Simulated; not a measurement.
# GeH6K2O6, PBEsol: a self-consistent calculation at fixed positions

Program: an electronic-structure code (development build), plane waves with its own PAW datasets. The cell is a known structure type with other elements put in, at an estimated volume. It was generated, and needn't be a real material.

## Input

Lengths are in Å, energies in eV and positions fractional. Keys for the starting density, mixing and convergence are left out.

```yaml
crystal:
  lattice:
    - [3.223932, 1.861334, 4.210186]
    - [-3.223932, 1.861334, 4.210186]
    - [0.0, -3.722678, 4.210186]
  atoms:
    - { symbol: Ge, position: [0.0, 0.0, 0.0] }
    - { symbol: H, position: [0.23731, 0.359005, 0.797866] }
    - { symbol: H, position: [0.797866, 0.23731, 0.359005] }
    - { symbol: H, position: [0.359005, 0.797866, 0.23731] }
    - { symbol: H, position: [0.76269, 0.640995, 0.202134] }
    - { symbol: H, position: [0.202134, 0.76269, 0.640995] }
    - { symbol: H, position: [0.640995, 0.202134, 0.76269] }
    - { symbol: K, position: [0.28715, 0.28715, 0.28715] }
    - { symbol: K, position: [0.71285, 0.71285, 0.71285] }
    - { symbol: O, position: [0.296, 0.1778, 0.7986] }
    - { symbol: O, position: [0.7986, 0.296, 0.1778] }
    - { symbol: O, position: [0.1778, 0.7986, 0.296] }
    - { symbol: O, position: [0.704, 0.8222, 0.2014] }
    - { symbol: O, position: [0.2014, 0.704, 0.8222] }
    - { symbol: O, position: [0.8222, 0.2014, 0.704] }
kpoints:
  mp_grid: { grid: [4, 4, 4], shift: [0.0, 0.0, 0.0] }
magnetization:
  spin_polarized: false
scf:
  occupations: { method: fermi_dirac }
  lower_state_search: "off"
hamiltonian:
  pseudopotentials: { kind: paw }
  xc: pbesol
basis:
  ecutwfc: 420
```

## Result

- Free energy: -10749.4761 eV per cell, -716.6317 eV per atom (its zero depends on the PAW datasets)
- Energy extrapolated to zero smearing: -10749.4761 eV per cell
- Valence electrons: 74
- k-points at the start of the run: 14
- Spin: not polarised

Electrons near each atom are the smooth valence density's integral over a sphere (radii in Å: Ge 1.40, H 0.66, K 1.40, O 0.95). The spheres may overlap, only waves up to 11 Å⁻¹ are summed, and the values aren't ionic charges.

| Atom | Electrons |
|---|---|
| Ge 1 | 13.34 |
| H 2 | 1.09 |
| H 3 | 1.09 |
| H 4 | 1.09 |
| H 5 | 1.09 |
| H 6 | 1.09 |
| H 7 | 1.09 |
| K 8 | 7.89 |
| K 9 | 7.89 |
| O 10 | 5.83 |
| O 11 | 5.83 |
| O 12 | 5.83 |
| O 13 | 5.83 |
| O 14 | 5.83 |
| O 15 | 5.83 |

Long-wave Fourier components of the smooth valence density, as its integral over the cell times exp(-iG·r), in electrons:

| h k l | d, Å | Re | Im |
|---|---|---|---|
| 0 1 0 | 5.107 | 13.2 | 0.00 |
| 0 0 1 | 5.107 | 13.2 | 0.00 |
| 1 0 0 | 5.107 | 13.2 | 0.00 |
| 1 1 1 | 4.210 | 11.7 | 0.00 |
| 0 1 1 | 4.183 | 9.16 | 0.00 |
| 1 0 1 | 4.183 | 9.16 | 0.00 |
| 1 1 0 | 4.183 | 9.16 | 0.00 |
| 1 -1 0 | 3.224 | 10.0 | 0.00 |
| 0 1 -1 | 3.224 | 10.0 | 0.00 |
| 1 0 -1 | 3.224 | 10.0 | 0.00 |
| 1 2 1 | 2.749 | 5.91 | 0.00 |
| 2 1 1 | 2.749 | 5.91 | 0.00 |
| 1 1 2 | 2.749 | 5.91 | 0.00 |
| 1 -1 1 | 2.726 | 7.41 | 0.00 |

This state isn't known to be the ground state.
